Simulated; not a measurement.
# Hg2Cl4, a composed functional: a self-consistent calculation at fixed positions

Program: an electronic-structure code (development build), plane waves with its own PAW datasets. The cell is a known structure type with other elements put in, then strained and with its atoms displaced. It was generated, and needn't be a real material.

## Input

Lengths are in Å, energies in eV and positions fractional. Keys for the starting density, mixing and convergence are left out.

```yaml
crystal:
  lattice:
    - [3.942013, 0.048764, -0.052245]
    - [0.048764, 3.892965, 0.021851]
    - [-0.147527, 0.061702, 10.939426]
  atoms:
    - { symbol: Hg, position: [0.263955, 0.729237, 0.248497] }
    - { symbol: Hg, position: [0.755612, 0.245823, 0.745089] }
    - { symbol: Cl, position: [0.265167, 0.24551, 0.39032] }
    - { symbol: Cl, position: [0.230726, 0.241022, 0.892709] }
    - { symbol: Cl, position: [0.75398, 0.739591, 0.614892] }
    - { symbol: Cl, position: [0.741919, 0.729447, 0.097943] }
kpoints:
  mp_grid: { grid: [5, 5, 2], shift: [0.5, 0.5, 0.0] }
magnetization:
  spin_polarized: false
scf:
  occupations: { method: fermi_dirac }
  lower_state_search: "off"
hamiltonian:
  pseudopotentials: { kind: paw }
  xc:
    exchange: { pbe: { weight: 1.0, kappa: 1.022, mu: 0.1365 } }
    correlation: { pbe: { weight: 1.0, beta: 0.0887 } }
basis:
  ecutwfc: 420
```

## Result

- Free energy: -31568.6967 eV per cell, -5261.4494 eV per atom (its zero depends on the PAW datasets)
- Energy extrapolated to zero smearing: -31568.6967 eV per cell
- Valence electrons: 68
- k-points at the start of the run: 26
- Spin: not polarised

Electrons near each atom are the smooth valence density's integral over a sphere (radii in Å: Hg 1.40, Cl 1.28). The spheres may overlap, only waves up to 11 Å⁻¹ are summed, and the values aren't ionic charges.

| Atom | Electrons |
|---|---|
| Hg 1 | 18.52 |
| Hg 2 | 18.61 |
| Cl 3 | 6.20 |
| Cl 4 | 6.18 |
| Cl 5 | 6.25 |
| Cl 6 | 6.14 |

Long-wave Fourier components of the smooth valence density, as the integral over the cell of the density times exp(-iG·r), in electrons:

| h k l | d, Å | Re | Im |
|---|---|---|---|
| 0 0 1 | 10.936 | 0.13 | 0.47 |
| 0 0 2 | 5.468 | -28.9 | -1.22 |
| 1 0 0 | 3.940 | -0.77 | 0.09 |
| 0 1 0 | 3.892 | -2.05 | -0.17 |
| 1 0 -1 | 3.739 | 29.7 | -2.93 |
| 0 1 1 | 3.680 | 27.9 | 3.25 |
| 1 0 1 | 3.675 | -28.5 | 2.25 |
| 0 1 -1 | 3.653 | -28.1 | -1.65 |
| 0 0 3 | 3.645 | 2.33 | -0.46 |
| 1 0 -2 | 3.238 | -14.9 | 0.00 |
| 0 1 2 | 3.188 | 15.4 | 1.28 |
| 1 0 2 | 3.156 | 15.7 | 0.35 |
| 0 1 -2 | 3.153 | -12.7 | -0.77 |
| 1 1 0 | 2.804 | 11.2 | -0.64 |

This state isn't known to be the ground state.
